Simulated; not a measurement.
# Si4H4Bi, r2SCAN: a self-consistent calculation at fixed positions

Program: an electronic-structure code (development build), plane waves with its own PAW datasets. The cell is a crystal's, with a point defect. It was generated, and needn't be a real material.

## Input

Lengths are in Å, energies in eV and positions fractional. Keys for the starting density, mixing and convergence are left out.

```yaml
crystal:
  lattice:
    - [4.284608, -0.025458, -6.075714]
    - [-2.134319, 3.705856, 0.021301]
    - [4.226591, 0.010402, 6.034565]
  atoms:
    - { symbol: Si, position: [0.121461, 0.661774, 0.217647] }
    - { symbol: Si, position: [0.661511, 0.669358, 0.707326] }
    - { symbol: Si, position: [0.385086, 0.392134, 0.32968] }
    - { symbol: Si, position: [0.881801, 0.341763, 0.796111] }
    - { symbol: H, position: [0.473537, 0.659225, 0.818912] }
    - { symbol: H, position: [0.987768, 0.652363, 0.326197] }
    - { symbol: H, position: [0.998833, 0.337718, 0.659214] }
    - { symbol: H, position: [0.502104, 0.346068, 0.162068] }
    - { symbol: Bi, position: [0.690909, 0.919631, 0.248375] }
kpoints:
  mp_grid: { grid: [3, 5, 3], shift: [0.5, 0.0, 0.0] }
magnetization:
  spin_polarized: false
scf:
  occupations: { method: fermi_dirac }
  lower_state_search: "off"
hamiltonian:
  pseudopotentials: { kind: paw }
  xc: r2scan
basis:
  ecutwfc: 500
```

## Result

- Free energy: -15025.8329 eV per cell, -1669.5370 eV per atom (its zero depends on the PAW datasets)
- Energy extrapolated to zero smearing: -15025.7842 eV per cell
- Valence electrons: 35
- k-points at the start of the run: 23
- Spin: not polarised

Electrons near each atom are the smooth valence density's integral over a sphere (radii in Å: Si 1.40, H 0.66, Bi 1.40). The spheres may overlap, only waves up to 11 Å⁻¹ are summed, and the values aren't ionic charges.

| Atom | Electrons |
|---|---|
| Si 1 | 3.22 |
| Si 2 | 3.11 |
| Si 3 | 3.11 |
| Si 4 | 3.24 |
| H 5 | 0.56 |
| H 6 | 0.72 |
| H 7 | 0.68 |
| H 8 | 0.62 |
| Bi 9 | 12.69 |

Long-wave Fourier components of the smooth valence density, as its integral over the cell times exp(-iG·r), in electrons:

| h k l | d, Å | Re | Im |
|---|---|---|---|
| 1 0 0 | 6.309 | -4.08 | 12.2 |
| 0 0 1 | 6.279 | -0.68 | -12.4 |
| 1 0 -1 | 6.055 | -3.24 | -4.42 |
| 1 -1 0 | 4.045 | 1.35 | 10.4 |
| 0 1 -1 | 4.020 | -4.87 | 8.53 |
| 0 1 0 | 3.702 | 2.87 | 5.11 |
| 1 -1 1 | 3.695 | 5.04 | -1.19 |
| 1 0 1 | 3.684 | 4.48 | 3.84 |
| 2 0 -1 | 3.548 | 6.68 | -6.22 |
| 1 0 -2 | 3.532 | 1.95 | -8.61 |
| 2 -1 0 | 3.170 | -12.9 | -1.92 |
| 1 -1 -1 | 3.167 | -6.32 | 1.03 |
| 2 0 0 | 3.155 | -3.57 | -5.20 |
| 1 1 -1 | 3.150 | -10.6 | -6.00 |

This state isn't known to be the ground state.
